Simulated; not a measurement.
# GaP, r2SCAN: a self-consistent calculation at fixed positions

Program: an electronic-structure code (development build), plane waves with its own PAW datasets. The cell is strained, with displaced atoms. It was generated, and needn't be a real material.

## Input

Lengths are in Å, energies in eV and positions fractional. Keys for the starting density, mixing and convergence are left out.

```yaml
crystal:
  lattice:
    - [-0.01901, 2.688551, 2.678809]
    - [2.668366, -0.034718, 2.694517]
    - [2.672379, 2.708273, -0.038732]
  atoms:
    - { symbol: Ga, position: [0.992511, 0.989255, 0.007341] }
    - { symbol: P, position: [0.293595, 0.223506, 0.258782] }
kpoints:
  mp_grid: { grid: [6, 6, 6], shift: [0.5, 0.0, 0.0] }
magnetization:
  spin_polarized: false
scf:
  occupations: { method: methfessel_paxton, width: 0.1047 }
  lower_state_search: "off"
hamiltonian:
  pseudopotentials: { kind: paw }
  xc: r2scan
basis:
  ecutwfc: 500
```

## Result

- Free energy: -4550.2852 eV per cell, -2275.1426 eV per atom (its zero depends on the PAW datasets)
- Energy extrapolated to zero smearing: -4550.2852 eV per cell
- Valence electrons: 18
- k-points at the start of the run: 108
- Spin: not polarised

Electrons near each atom are the smooth valence density's integral over a sphere (radii in Å: Ga 1.40, P 1.39). The spheres may overlap, only waves up to 11 Å⁻¹ are summed, and the values aren't ionic charges.

| Atom | Electrons |
|---|---|
| Ga 1 | 12.40 |
| P 2 | 4.78 |

Long-wave Fourier components of the smooth valence density, as its integral over the cell times exp(-iG·r), in electrons:

| h k l | d, Å | Re | Im |
|---|---|---|---|
| 0 0 1 | 3.142 | 9.19 | -2.45 |
| 0 1 0 | 3.136 | 9.61 | -1.35 |
| 1 0 0 | 3.112 | 8.71 | -1.50 |
| 1 1 1 | 3.083 | 9.50 | 2.52 |
| 1 0 1 | 2.715 | 7.24 | 0.46 |
| 1 1 0 | 2.705 | 7.11 | 1.13 |
| 0 1 1 | 2.680 | 7.16 | 0.02 |
| 0 1 -1 | 1.936 | 6.94 | 0.81 |
| 1 -1 0 | 1.913 | 6.84 | -0.19 |
| 1 0 -1 | 1.912 | 6.81 | 0.60 |
| 1 1 2 | 1.902 | 6.84 | 0.12 |
| 2 1 1 | 1.898 | 6.74 | 0.72 |
| 1 2 1 | 1.896 | 6.78 | 0.91 |
| 1 -1 1 | 1.645 | 5.86 | -0.20 |

This state isn't known to be the ground state.
